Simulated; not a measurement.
# H2Al2B2, a composed functional: a self-consistent calculation at fixed positions

Program: an electronic-structure code (development build), plane waves with its own PAW datasets. The cell is a known structure type with other elements put in, at an estimated volume, with no exact symmetry. It was generated, and needn't be a real material.

## Input

Lengths are in Å, energies in eV and positions fractional. Keys for the starting density, mixing and convergence are left out.

```yaml
crystal:
  lattice:
    - [2.95635582, 0.05126413, -0.12915308]
    - [1.36684601, -6.16290042, 0.05125819]
    - [0.12513549, 0.05167807, -2.64522186]
  atoms:
    - { symbol: H, position: [0.93105, 0.17835, 0.754143] }
    - { symbol: H, position: [0.073811, 0.825495, 0.236361] }
    - { symbol: Al, position: [0.302716, 0.3957, 0.285906] }
    - { symbol: Al, position: [0.724537, 0.596137, 0.693873] }
    - { symbol: B, position: [0.463638, 0.079676, 0.224733] }
    - { symbol: B, position: [0.539171, 0.924399, 0.732669] }
kpoints:
  mp_grid: { grid: [6, 3, 7], shift: [0.0, 0.0, 0.0] }
magnetization:
  spin_polarized: false
scf:
  occupations: { method: fermi_dirac, width: 0.0347 }
  lower_state_search: "off"
hamiltonian:
  pseudopotentials: { kind: paw }
  xc: { exchange: { rpw86: 0.45, rpbe: 0.55 }, correlation: lyp }
basis:
  ecutwfc: 420
```

## Result

- Free energy: -1427.9793 eV per cell, -237.9966 eV per atom (its zero depends on the PAW datasets)
- Energy extrapolated to zero smearing: -1427.9765 eV per cell
- Valence electrons: 14
- k-points at the start of the run: 64
- Spin: not polarised

Electrons near each atom are the smooth valence density's integral over a sphere (radii in Å: H 0.66, Al 1.40, B 1.15). The spheres may overlap, only waves up to 11 Å⁻¹ are summed, and the values aren't ionic charges.

| Atom | Electrons |
|---|---|
| H 1 | 0.56 |
| H 2 | 0.55 |
| Al 3 | 3.08 |
| Al 4 | 3.01 |
| B 5 | 3.26 |
| B 6 | 3.20 |

Long-wave Fourier components of the smooth valence density, as its integral over the cell times exp(-iG·r), in electrons:

| h k l | d, Å | Re | Im |
|---|---|---|---|
| 0 1 0 | 6.183 | 1.84 | -0.16 |
| 0 2 0 | 3.091 | 1.27 | -0.01 |
| 1 0 0 | 2.887 | -1.91 | 0.02 |
| 1 1 0 | 2.845 | -2.11 | 0.06 |
| 0 0 1 | 2.636 | -0.07 | -0.02 |
| 0 1 -1 | 2.457 | 0.38 | -0.12 |
| 1 -1 0 | 2.434 | -1.29 | -0.04 |
| 0 1 1 | 2.394 | 0.09 | -0.10 |
| 1 2 0 | 2.360 | -1.44 | 0.07 |
| 0 3 0 | 2.061 | -0.99 | 0.01 |
| 1 0 1 | 2.047 | -0.53 | -0.04 |
| 0 2 -1 | 2.042 | 0.38 | -0.12 |
| 1 1 1 | 2.014 | 0.60 | 0.04 |
| 0 2 1 | 1.971 | -0.32 | -0.09 |

This state isn't known to be the ground state.
